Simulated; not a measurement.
# O2LiCr, a composed functional: a self-consistent calculation at fixed positions

Program: an electronic-structure code (development build), plane waves with its own PAW datasets. The cell is disordered. It was generated, and needn't be a real material.

## Input

Lengths are in Å, energies in eV and positions fractional. Keys for the starting density, mixing and convergence are left out.

```yaml
crystal:
  lattice:
    - [3.210534, 0.212752, -0.028002]
    - [0.198153, 3.335319, -0.339102]
    - [0.09162, -0.031691, 3.442781]
  atoms:
    - { symbol: O, position: [0.176075, 0.604385, 0.691198] }
    - { symbol: O, position: [0.965904, 0.214222, 0.949454] }
    - { symbol: Li, position: [0.02675, 0.731113, 0.203704] }
    - { symbol: Cr, position: [0.497408, 0.070256, 0.622012] }
kpoints:
  mp_grid: { grid: [6, 5, 5], shift: [0.0, 0.0, 0.5] }
magnetization:
  spin_polarized: false
scf:
  occupations: { method: gaussian, width: 0.0272 }
  lower_state_search: "off"
hamiltonian:
  pseudopotentials: { kind: paw }
  xc: { exchange: { rpw86: 0.26, b88: 0.74 }, correlation: lyp }
basis:
  ecutwfc: 420
```

## Result

- Free energy: -4732.8287 eV per cell, -1183.2072 eV per atom (its zero depends on the PAW datasets)
- Energy extrapolated to zero smearing: -4732.8274 eV per cell
- Valence electrons: 29
- k-points at the start of the run: 76
- Spin: not polarised

Electrons near each atom are the smooth valence density's integral over a sphere (radii in Å: O 0.95, Li 1.40, Cr 1.40). The spheres may overlap, only waves up to 11 Å⁻¹ are summed, and the values aren't ionic charges.

| Atom | Electrons |
|---|---|
| O 1 | 5.72 |
| O 2 | 5.67 |
| Li 3 | 4.68 |
| Cr 4 | 13.75 |

Long-wave Fourier components of the smooth valence density, as the integral over the cell of the density times exp(-iG·r), in electrons:

| h k l | d, Å | Re | Im |
|---|---|---|---|
| 0 0 1 | 3.422 | -3.77 | 11.0 |
| 0 1 0 | 3.311 | 6.00 | -3.92 |
| 1 0 0 | 3.191 | -1.19 | -3.66 |
| 0 1 -1 | 2.525 | -6.49 | -4.29 |
| 1 1 0 | 2.460 | -4.92 | 5.37 |
| 1 0 1 | 2.371 | 11.6 | -2.39 |
| 1 0 -1 | 2.298 | 6.13 | 6.24 |
| 0 1 1 | 2.257 | -0.30 | 1.28 |
| 1 -1 0 | 2.163 | -10.0 | 0.05 |
| 1 1 -1 | 2.056 | 8.14 | -2.03 |
| 1 1 1 | 1.944 | 2.94 | -8.20 |
| 1 -1 1 | 1.912 | 3.60 | -2.12 |
| 1 -1 -1 | 1.756 | 5.63 | 8.55 |
| 0 0 2 | 1.711 | -0.74 | -6.36 |

This state isn't known to be the ground state. Spin polarisation was switched off, and a magnetic state may lie much lower.
